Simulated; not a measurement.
# CrB4, a composed functional: a self-consistent calculation at fixed positions

Program: an electronic-structure code (development build), plane waves with its own PAW datasets. The cell matches entry 4326766 of the Crystallography Open Database, at 1.031 times its volume per atom.

## Input

Lengths are in Å, energies in eV and positions fractional. Keys for the starting density, mixing and convergence are left out.

```yaml
crystal:
  lattice:
    - [-2.3982183, 2.7706639, 1.45043669]
    - [2.3982183, -2.7706639, 1.45043669]
    - [2.3982183, 2.7706639, -1.45043669]
  atoms:
    - { symbol: Cr, position: [0.0, 0.0, 0.0] }
    - { symbol: B, position: [0.3441, 0.1933, 0.5374] }
    - { symbol: B, position: [0.6559, 0.8067, 0.4626] }
    - { symbol: B, position: [0.6559, 0.1933, 0.8492] }
    - { symbol: B, position: [0.3441, 0.8067, 0.1508] }
kpoints:
  mp_grid: { grid: [7, 7, 5], shift: [0.5, 0.5, 0.0] }
magnetization:
  spin_polarized: false
scf:
  occupations: { method: fermi_dirac, width: 0.0132 }
  lower_state_search: "off"
hamiltonian:
  pseudopotentials: { kind: paw }
  xc:
    exchange: { pbe: { weight: 1.0, kappa: 0.53, mu: 0.1588 } }
    correlation: lyp
basis:
  ecutwfc: 420
```

## Result

- Free energy: -3968.1132 eV per cell, -793.6226 eV per atom (its zero depends on the PAW datasets)
- Energy extrapolated to zero smearing: -3968.1129 eV per cell
- Valence electrons: 26
- k-points at the start of the run: 123
- Spin: not polarised

Electrons near each atom are the smooth valence density's integral over a sphere (radii in Å: Cr 1.40, B 1.15). The spheres may overlap, only waves up to 11 Å⁻¹ are summed, and the values aren't ionic charges.

| Atom | Electrons |
|---|---|
| Cr 1 | 14.51 |
| B 2 | 3.32 |
| B 3 | 3.32 |
| B 4 | 3.32 |
| B 5 | 3.32 |

Long-wave Fourier components of the smooth valence density, as its integral over the cell times exp(-iG·r), in electrons:

| h k l | d, Å | Re | Im |
|---|---|---|---|
| 1 -1 0 | 3.627 | 9.17 | 0.00 |
| 0 0 1 | 3.627 | 9.17 | 0.00 |
| 1 -1 1 | 2.771 | 6.99 | 0.00 |
| 0 1 -1 | 2.570 | 6.05 | 0.00 |
| 1 0 0 | 2.570 | 6.06 | 0.00 |
| 0 1 0 | 2.482 | 9.60 | 0.00 |
| 1 0 -1 | 2.482 | 9.61 | 0.00 |
| 1 -1 -1 | 2.398 | 5.06 | 0.00 |
| 1 -2 1 | 1.849 | 5.72 | 0.00 |
| 2 -1 0 | 1.849 | 5.73 | 0.00 |
| 0 1 -2 | 1.849 | 5.72 | 0.00 |
| 1 0 1 | 1.849 | 5.73 | 0.00 |
| 2 -2 0 | 1.813 | 6.11 | 0.00 |
| 0 0 2 | 1.813 | 6.11 | 0.00 |

This state isn't known to be the ground state.
